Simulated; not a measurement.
# H2Sm, r2SCAN: a self-consistent calculation at fixed positions

Program: an electronic-structure code (development build), plane waves with its own PAW datasets. The cell is a known structure type with other elements put in, at an estimated volume. It was generated, and needn't be a real material.

## Input

Lengths are in Å, energies in eV and positions fractional. Keys for the starting density, mixing and convergence are left out.

```yaml
crystal:
  lattice:
    - [0.0, 2.759059, 2.759059]
    - [2.759059, 0.0, 2.759059]
    - [2.759059, 2.759059, 0.0]
  atoms:
    - { symbol: H, position: [0.25, 0.25, 0.25] }
    - { symbol: H, position: [0.75, 0.75, 0.75] }
    - { symbol: Sm, position: [0.0, 0.0, 0.0] }
kpoints:
  mp_grid: { grid: [6, 6, 6], shift: [0.0, 0.0, 0.0] }
magnetization:
  spin_polarized: false
scf:
  occupations: { method: fermi_dirac }
  lower_state_search: standard
hamiltonian:
  pseudopotentials: { kind: paw }
  xc: r2scan
basis:
  ecutwfc: 500
```

## Result

- Free energy: -8287.1887 eV per cell, -2762.3962 eV per atom (its zero depends on the PAW datasets)
- Energy extrapolated to zero smearing: -8287.1019 eV per cell
- Valence electrons: 18
- k-points at the start of the run: 112 (the crystal's symmetry wasn't imposed)
- Spin: not polarised

Electrons near each atom are the smooth valence density's integral over a sphere (radii in Å: H 0.66, Sm 1.40). The spheres may overlap, only waves up to 11 Å⁻¹ are summed, and the values aren't ionic charges.

| Atom | Electrons |
|---|---|
| H 1 | 0.68 |
| H 2 | 0.68 |
| Sm 3 | 13.65 |

Long-wave Fourier components of the smooth valence density, as its integral over the cell times exp(-iG·r), in electrons:

| h k l | d, Å | Re | Im |
|---|---|---|---|
| 0 1 0 | 3.186 | 9.18 | 0.00 |
| 1 0 0 | 3.186 | 9.18 | 0.00 |
| 1 1 1 | 3.186 | 9.18 | 0.00 |
| 0 0 1 | 3.186 | 9.18 | 0.00 |
| 0 1 1 | 2.759 | 6.51 | 0.00 |
| 1 0 1 | 2.759 | 6.51 | 0.00 |
| 1 1 0 | 2.759 | 6.51 | 0.00 |
| 1 -1 0 | 1.951 | 5.89 | 0.00 |
| 0 1 -1 | 1.951 | 5.89 | 0.00 |
| 1 0 -1 | 1.951 | 5.89 | 0.00 |
| 1 2 1 | 1.951 | 5.89 | 0.00 |
| 2 1 1 | 1.951 | 5.89 | 0.00 |
| 1 1 2 | 1.951 | 5.89 | 0.00 |
| 0 2 1 | 1.664 | 3.50 | 0.00 |

This state isn't known to be the ground state.
